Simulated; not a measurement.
# I4B4, r2SCAN: a self-consistent calculation at fixed positions

Program: an electronic-structure code (development build), plane waves with its own PAW datasets. The cell is a known structure type with other elements put in, at an estimated volume. It was generated, and needn't be a real material.

## Input

Lengths are in Å, energies in eV and positions fractional. Keys for the starting density, mixing and convergence are left out.

```yaml
crystal:
  lattice:
    - [6.090341, 0.0, 0.0]
    - [0.0, 8.173879, 0.0]
    - [0.0, 0.0, 4.086939]
  atoms:
    - { symbol: I, position: [0.123, 0.177, 0.25] }
    - { symbol: I, position: [0.877, 0.823, 0.75] }
    - { symbol: I, position: [0.623, 0.323, 0.75] }
    - { symbol: I, position: [0.377, 0.677, 0.25] }
    - { symbol: B, position: [0.603, 0.029, 0.25] }
    - { symbol: B, position: [0.397, 0.971, 0.75] }
    - { symbol: B, position: [0.103, 0.471, 0.75] }
    - { symbol: B, position: [0.897, 0.529, 0.25] }
kpoints:
  mp_grid: { grid: [3, 3, 5], shift: [0.5, 0.5, 0.0] }
magnetization:
  spin_polarized: false
scf:
  occupations: { method: cold, width: 0.0172 }
  lower_state_search: "off"
hamiltonian:
  pseudopotentials: { kind: paw }
  xc: r2scan
basis:
  ecutwfc: 500
```

## Result

- Free energy: -30723.6657 eV per cell, -3840.4582 eV per atom (its zero depends on the PAW datasets)
- Energy extrapolated to zero smearing: -30723.6654 eV per cell
- Valence electrons: 80
- k-points at the start of the run: 12
- Spin: not polarised

Electrons near each atom are the smooth valence density's integral over a sphere (radii in Å: I 1.40, B 1.15). The spheres may overlap, only waves up to 11 Å⁻¹ are summed, and the values aren't ionic charges.

| Atom | Electrons |
|---|---|
| I 1 | 14.98 |
| I 2 | 14.98 |
| I 3 | 14.98 |
| I 4 | 14.98 |
| B 5 | 1.91 |
| B 6 | 1.91 |
| B 7 | 1.91 |
| B 8 | 1.91 |

Long-wave Fourier components of the smooth valence density, as its integral over the cell times exp(-iG·r), in electrons:

| h k l | d, Å | Re | Im |
|---|---|---|---|
| 1 1 0 | 4.884 | 10.9 | 0.00 |
| 1 -1 0 | 4.884 | 10.9 | 0.00 |
| 0 2 0 | 4.087 | -24.0 | 0.00 |
| 1 2 0 | 3.394 | -23.4 | 0.00 |
| 1 -2 0 | 3.394 | 23.4 | 0.00 |
| 1 0 1 | 3.394 | -27.8 | 0.00 |
| 1 0 -1 | 3.394 | 27.8 | 0.00 |
| 1 1 1 | 3.134 | -26.1 | 0.00 |
| 1 1 -1 | 3.134 | 26.1 | 0.00 |
| 1 -1 1 | 3.134 | 26.1 | 0.00 |
| 1 -1 -1 | 3.134 | -26.1 | 0.00 |
| 2 0 0 | 3.045 | 2.35 | 0.00 |
| 0 2 1 | 2.890 | -32.4 | 0.00 |
| 0 2 -1 | 2.890 | 32.4 | 0.00 |

This state isn't known to be the ground state.
